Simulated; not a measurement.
# Pb2O2Rb2, HSE06: a self-consistent calculation at fixed positions

Program: an electronic-structure code (development build), plane waves with its own PAW datasets. The cell is a known structure type with other elements put in, at an estimated volume. It was generated, and needn't be a real material.

## Input

Lengths are in Å, energies in eV and positions fractional. Keys for the starting density, mixing and convergence are left out.

```yaml
crystal:
  lattice:
    - [4.146462, 0.0, 0.0]
    - [0.0, 4.146462, 0.0]
    - [0.0, 0.0, 9.297574]
  atoms:
    - { symbol: Pb, position: [0.0, 0.5, 0.131] }
    - { symbol: Pb, position: [0.5, 0.0, 0.869] }
    - { symbol: O, position: [0.0, 0.0, 0.0] }
    - { symbol: O, position: [0.5, 0.5, 0.0] }
    - { symbol: Rb, position: [0.0, 0.5, 0.672] }
    - { symbol: Rb, position: [0.5, 0.0, 0.328] }
kpoints:
  mp_grid: { grid: [3, 3, 1], shift: [0, 0, 0] }
magnetization:
  spin_polarized: false
scf:
  occupations: { method: gaussian, width: 0.0288 }
hamiltonian:
  pseudopotentials: { kind: paw }
  xc: hse06
basis:
  ecutwfc: 420
```

## Result

The hybrid ran on the mesh above. Its free energy and density were then corrected to a 4×4×2 mesh, by adding the change that a PBE run showed between the two meshes.

- Free energy: -31491.6801 eV per cell, -5248.6134 eV per atom (its zero depends on the PAW datasets)
- Valence electrons: 58
- k-points at the start of the run: 3
- Spin: not polarised

Electrons near each atom are the smooth valence density's integral over a sphere (radii in Å: Pb 1.40, O 0.95, Rb 1.40). The spheres may overlap, only waves up to 11 Å⁻¹ are summed, and the values aren't ionic charges.

| Atom | Electrons |
|---|---|
| Pb 1 | 11.93 |
| Pb 2 | 11.93 |
| O 3 | 5.60 |
| O 4 | 5.60 |
| Rb 5 | 7.49 |
| Rb 6 | 7.49 |

Long-wave Fourier components of the smooth valence density, as its integral over the cell times exp(-iG·r), in electrons:

| h k l | d, Å | Re | Im |
|---|---|---|---|
| 0 0 1 | 9.298 | 21.6 | 0.00 |
| 0 0 2 | 4.649 | 2.42 | 0.00 |
| 0 1 1 | 3.787 | 0.00 | 4.19 |
| 0 1 -1 | 3.787 | 0.00 | -4.19 |
| 1 0 1 | 3.787 | 0.00 | -4.19 |
| 1 0 -1 | 3.787 | 0.00 | 4.19 |
| 0 0 3 | 3.099 | 5.66 | 0.00 |
| 0 1 2 | 3.094 | 0.00 | 22.4 |
| 0 1 -2 | 3.094 | 0.00 | -22.4 |
| 1 0 2 | 3.094 | 0.00 | -22.4 |
| 1 0 -2 | 3.094 | 0.00 | 22.4 |
| 1 1 0 | 2.932 | -13.7 | 0.00 |
| 1 -1 0 | 2.932 | -13.7 | 0.00 |
| 1 1 1 | 2.796 | 2.81 | 0.00 |

This state isn't known to be the ground state.
